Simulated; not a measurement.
# Ni4N2, PBE with spin-orbit coupling: a self-consistent calculation at fixed positions

Program: an electronic-structure code (development build), plane waves with its own PAW datasets. The cell is a known structure type with other elements put in, then strained and with its atoms displaced. It was generated, and needn't be a real material.

## Input

Lengths are in Å, energies in eV and positions fractional. Keys for the starting density, mixing and convergence are left out.

```yaml
crystal:
  lattice:
    - [0.074531, 3.006171, 2.983386]
    - [2.946921, -0.022912, 3.080829]
    - [2.866902, 3.023595, 0.057107]
  atoms:
    - { symbol: Ni, position: [0.628641, 0.624692, 0.620073], spin: 2, spin_axis: [0.68799, 0.72559, 0.0137] }
    - { symbol: Ni, position: [0.117871, 0.617031, 0.633421], spin: 2, spin_axis: [0.68799, 0.72559, 0.0137] }
    - { symbol: Ni, position: [0.621654, 0.620952, 0.130128], spin: 2, spin_axis: [0.68799, 0.72559, 0.0137] }
    - { symbol: Ni, position: [0.624075, 0.120701, 0.621107], spin: 2, spin_axis: [0.68799, 0.72559, 0.0137] }
    - { symbol: "N", position: [0.01726, 0.988485, 0.991066] }
    - { symbol: "N", position: [0.246768, 0.260448, 0.24213] }
kpoints:
  mp_grid: { grid: [5, 5, 5], shift: [0.0, 0.5, 0.0] }
magnetization:
  noncollinear: true
  spin_orbit: true
scf:
  occupations: { method: fermi_dirac }
hamiltonian:
  pseudopotentials: { kind: paw_fr }
  xc: pbe
basis:
  ecutwfc: 420
```

## Result

- Free energy: -24114.7220 eV per cell, -4019.1203 eV per atom (its zero depends on the PAW datasets)
- Energy extrapolated to zero smearing: -24114.6070 eV per cell
- Valence electrons: 82
- k-points at the start of the run: 125
- Spin: spinor wavefunctions, with every site's spin moment under 0.01 μB

Electrons near each atom are the smooth valence density's integral over a sphere (radii in Å: Ni 1.38, N 1.02). The spheres may overlap, only waves up to 11 Å⁻¹ are summed, and the values aren't ionic charges.

| Atom | Electrons |
|---|---|
| Ni 1 | 18.95 |
| Ni 2 | 19.24 |
| Ni 3 | 19.17 |
| Ni 4 | 18.87 |
| N 5 | 4.40 |
| N 6 | 4.40 |

Long-wave Fourier components of the smooth valence density, as its integral over the cell times exp(-iG·r), in electrons:

| h k l | d, Å | Re | Im |
|---|---|---|---|
| 0 1 0 | 3.500 | -17.6 | 16.6 |
| 1 1 1 | 3.466 | -15.8 | -17.8 |
| 0 0 1 | 3.373 | -16.8 | 16.5 |
| 1 0 0 | 3.348 | -16.2 | 16.7 |
| 1 0 1 | 3.026 | 0.79 | -0.35 |
| 1 1 0 | 3.000 | -1.39 | -0.02 |
| 0 1 1 | 2.867 | -0.22 | 0.42 |
| 0 1 -1 | 2.145 | 4.41 | -0.07 |
| 1 2 1 | 2.129 | 4.42 | 0.47 |
| 2 1 1 | 2.116 | 4.39 | 0.14 |
| 1 -1 0 | 2.083 | 4.25 | -0.23 |
| 1 1 2 | 2.080 | 4.25 | 0.80 |
| 1 0 -1 | 2.020 | 4.11 | -2.74 |
| 1 2 0 | 1.837 | 15.8 | 15.2 |

This state isn't known to be the ground state.
